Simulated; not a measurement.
# Na2Ag2, a composed functional: a self-consistent calculation at fixed positions

Program: an electronic-structure code (development build), plane waves with its own PAW datasets. The cell is a known structure type with other elements put in, at an estimated volume. It was generated, and needn't be a real material.

## Input

Lengths are in Å, energies in eV and positions fractional. Keys for the starting density, mixing and convergence are left out.

```yaml
crystal:
  lattice:
    - [0.0, 3.474468, 3.474468]
    - [3.474468, 0.0, 3.474468]
    - [3.474468, 3.474468, 0.0]
  atoms:
    - { symbol: Na, position: [0.125, 0.125, 0.125] }
    - { symbol: Na, position: [0.875, 0.875, 0.875] }
    - { symbol: Ag, position: [0.375, 0.375, 0.375] }
    - { symbol: Ag, position: [0.625, 0.625, 0.625] }
kpoints:
  mp_grid: { grid: [5, 5, 5], shift: [0.0, 0.0, 0.0] }
magnetization:
  spin_polarized: false
scf:
  occupations: { method: fermi_dirac, width: 0.0115 }
  lower_state_search: "off"
hamiltonian:
  pseudopotentials: { kind: paw }
  xc: { exchange: r2scan, correlation: pbesol }
basis:
  ecutwfc: 500
```

## Result

- Free energy: -18205.6560 eV per cell, -4551.4140 eV per atom (its zero depends on the PAW datasets)
- Energy extrapolated to zero smearing: -18205.6545 eV per cell
- Valence electrons: 56
- k-points at the start of the run: 10
- Spin: not polarised

Electrons near each atom are the smooth valence density's integral over a sphere (radii in Å: Na 1.40, Ag 1.40). The spheres may overlap, only waves up to 11 Å⁻¹ are summed, and the values aren't ionic charges.

| Atom | Electrons |
|---|---|
| Na 1 | 8.33 |
| Na 2 | 8.33 |
| Ag 3 | 18.03 |
| Ag 4 | 18.03 |

Long-wave Fourier components of the smooth valence density, as its integral over the cell times exp(-iG·r), in electrons:

| h k l | d, Å | Re | Im |
|---|---|---|---|
| 0 1 0 | 4.012 | -10.8 | 0.00 |
| 1 0 0 | 4.012 | -10.8 | 0.00 |
| 0 0 1 | 4.012 | -10.8 | 0.00 |
| 1 1 1 | 4.012 | 10.8 | 0.00 |
| 1 -1 0 | 2.457 | 33.4 | 0.00 |
| 0 1 -1 | 2.457 | 33.4 | 0.00 |
| 1 0 -1 | 2.457 | 33.4 | 0.00 |
| 1 2 1 | 2.457 | -33.4 | 0.00 |
| 2 1 1 | 2.457 | -33.4 | 0.00 |
| 1 1 2 | 2.457 | -33.4 | 0.00 |
| 0 2 1 | 2.095 | 4.76 | 0.00 |
| 1 1 -1 | 2.095 | -4.76 | 0.00 |
| 1 2 0 | 2.095 | 4.76 | 0.00 |
| 1 -1 1 | 2.095 | -4.76 | 0.00 |

This state isn't known to be the ground state.
